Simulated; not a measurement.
# Sr2Mo2Se8, r2SCAN: a self-consistent calculation at fixed positions

Program: an electronic-structure code (development build), plane waves with its own PAW datasets. The cell is a known structure type with other elements put in, at an estimated volume. It was generated, and needn't be a real material.

## Input

Lengths are in Å, energies in eV and positions fractional. Keys for the starting density, mixing and convergence are left out.

```yaml
crystal:
  lattice:
    - [0.0, 6.643019, 0.0]
    - [6.643019, 0.0, 0.0]
    - [3.32151, 3.32151, -7.408118]
  atoms:
    - { symbol: Sr, position: [0.875, 0.625, 0.75] }
    - { symbol: Sr, position: [0.125, 0.375, 0.25] }
    - { symbol: Mo, position: [0.375, 0.125, 0.75] }
    - { symbol: Mo, position: [0.625, 0.875, 0.25] }
    - { symbol: Se, position: [0.1579, 0.2806, 0.9134] }
    - { symbol: Se, position: [0.7806, 0.9287, 0.4134] }
    - { symbol: Se, position: [0.4287, 0.806, 0.9134] }
    - { symbol: Se, position: [0.306, 0.6579, 0.4134] }
    - { symbol: Se, position: [0.8421, 0.7194, 0.0866] }
    - { symbol: Se, position: [0.2194, 0.0713, 0.5866] }
    - { symbol: Se, position: [0.5713, 0.194, 0.0866] }
    - { symbol: Se, position: [0.694, 0.3421, 0.5866] }
kpoints:
  mp_grid: { grid: [3, 3, 3], shift: [0.0, 0.0, 0.5] }
magnetization:
  spin_polarized: false
scf:
  occupations: { method: gaussian, width: 0.0105 }
  lower_state_search: "off"
hamiltonian:
  pseudopotentials: { kind: paw }
  xc: r2scan
basis:
  ecutwfc: 500
```

## Result

- Free energy: -60879.2858 eV per cell, -5073.2738 eV per atom (its zero depends on the PAW datasets)
- Energy extrapolated to zero smearing: -60879.2858 eV per cell
- Valence electrons: 176
- k-points at the start of the run: 6
- Spin: not polarised

Electrons near each atom are the smooth valence density's integral over a sphere (radii in Å: Sr 1.40, Mo 1.40, Se 1.40). The spheres may overlap, only waves up to 11 Å⁻¹ are summed, and the values aren't ionic charges.

| Atom | Electrons |
|---|---|
| Sr 1 | 8.00 |
| Sr 2 | 8.00 |
| Mo 3 | 13.48 |
| Mo 4 | 13.48 |
| Se 5 | 15.32 |
| Se 6 | 15.32 |
| Se 7 | 15.32 |
| Se 8 | 15.32 |
| Se 9 | 15.32 |
| Se 10 | 15.32 |
| Se 11 | 15.32 |
| Se 12 | 15.32 |

Long-wave Fourier components of the smooth valence density, as its integral over the cell times exp(-iG·r), in electrons:

| h k l | d, Å | Re | Im |
|---|---|---|---|
| 0 1 1 | 6.062 | 20.4 | 0.00 |
| 1 0 0 | 6.062 | -20.4 | 0.00 |
| 1 0 1 | 6.062 | 20.4 | 0.00 |
| 0 1 0 | 6.062 | 20.4 | 0.00 |
| 1 1 2 | 3.967 | 33.9 | 0.00 |
| 1 -1 -1 | 3.967 | -33.9 | 0.00 |
| 1 1 0 | 3.967 | -33.9 | 0.00 |
| 1 -1 1 | 3.967 | 33.9 | 0.00 |
| 0 1 2 | 3.963 | -26.7 | 0.00 |
| 0 1 -1 | 3.963 | -26.7 | 0.00 |
| 1 0 2 | 3.963 | 26.7 | 0.00 |
| 1 0 -1 | 3.963 | -26.7 | 0.00 |
| 0 0 2 | 3.704 | 15.8 | 0.00 |
| 0 2 1 | 3.321 | -24.7 | 0.00 |

This state isn't known to be the ground state.
